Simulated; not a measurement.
# Lu4Ru4Si8, PBE: a self-consistent calculation at fixed positions

Program: an electronic-structure code (development build), plane waves with its own PAW datasets. The cell is a known structure type with other elements put in, then strained and with its atoms displaced. It was generated, and needn't be a real material.

## Input

Lengths are in Å, energies in eV and positions fractional. Keys for the starting density, mixing and convergence are left out.

```yaml
crystal:
  lattice:
    - [6.623065, -0.200095, 0.000369]
    - [-0.180116, 5.997095, 0.07788]
    - [0.000399, 0.093593, 7.030694]
  atoms:
    - { symbol: Lu, position: [0.014765, 0.247388, 0.162305] }
    - { symbol: Lu, position: [0.490163, 0.747462, 0.662578] }
    - { symbol: Lu, position: [0.511664, 0.251228, 0.329028] }
    - { symbol: Lu, position: [0.992559, 0.749027, 0.832533] }
    - { symbol: Ru, position: [0.184604, 0.248665, 0.681826] }
    - { symbol: Ru, position: [0.317767, 0.751272, 0.183465] }
    - { symbol: Ru, position: [0.685082, 0.256281, 0.817893] }
    - { symbol: Ru, position: [0.819895, 0.750155, 0.316974] }
    - { symbol: Si, position: [0.363225, 0.079567, 0.968943] }
    - { symbol: Si, position: [0.14511, 0.910921, 0.461276] }
    - { symbol: Si, position: [0.859756, 0.414938, 0.533314] }
    - { symbol: Si, position: [0.640372, 0.585388, 0.028215] }
    - { symbol: Si, position: [0.639736, 0.909213, 0.038215] }
    - { symbol: Si, position: [0.865516, 0.083165, 0.542923] }
    - { symbol: Si, position: [0.144309, 0.571011, 0.469064] }
    - { symbol: Si, position: [0.364381, 0.418667, 0.966935] }
kpoints:
  mp_grid: { grid: [3, 3, 3], shift: [0.5, 0.0, 0.0] }
magnetization:
  spin_polarized: false
scf:
  occupations: { method: fermi_dirac }
  lower_state_search: "off"
hamiltonian:
  pseudopotentials: { kind: paw }
  xc: pbe
basis:
  ecutwfc: 420
```

## Result

- Free energy: -87534.2479 eV per cell, -5470.8905 eV per atom (its zero depends on the PAW datasets)
- Energy extrapolated to zero smearing: -87534.0869 eV per cell
- Valence electrons: 196
- k-points at the start of the run: 14
- Spin: not polarised

Electrons near each atom are the smooth valence density's integral over a sphere (radii in Å: Lu 1.40, Ru 1.40, Si 1.40). The spheres may overlap, only waves up to 11 Å⁻¹ are summed, and the values aren't ionic charges.

| Atom | Electrons |
|---|---|
| Lu 1 | 22.84 |
| Lu 2 | 22.85 |
| Lu 3 | 22.85 |
| Lu 4 | 22.85 |
| Ru 5 | 15.22 |
| Ru 6 | 15.24 |
| Ru 7 | 15.21 |
| Ru 8 | 15.18 |
| Si 9 | 4.14 |
| Si 10 | 4.07 |
| Si 11 | 4.26 |
| Si 12 | 4.30 |
| Si 13 | 4.22 |
| Si 14 | 4.10 |
| Si 15 | 4.23 |
| Si 16 | 4.20 |

Long-wave Fourier components of the smooth valence density, as its integral over the cell times exp(-iG·r), in electrons:

| h k l | d, Å | Re | Im |
|---|---|---|---|
| 0 0 1 | 7.029 | 0.48 | -0.24 |
| 1 0 0 | 6.614 | 0.01 | -0.93 |
| 0 1 0 | 5.987 | -0.80 | 0.12 |
| 1 0 1 | 4.820 | 20.9 | 0.88 |
| 1 0 -1 | 4.814 | 21.7 | -1.04 |
| 0 1 1 | 4.618 | -22.6 | -2.36 |
| 1 -1 0 | 4.578 | 0.97 | -0.61 |
| 0 1 -1 | 4.500 | 23.1 | -0.14 |
| 1 1 0 | 4.311 | 0.85 | -0.72 |
| 1 -1 -1 | 3.870 | -8.98 | -0.19 |
| 1 -1 1 | 3.803 | -9.25 | -1.04 |
| 1 1 1 | 3.708 | 9.85 | 0.62 |
| 1 1 -1 | 3.643 | 8.41 | -0.63 |
| 0 0 2 | 3.514 | -54.0 | -1.75 |

This state isn't known to be the ground state.
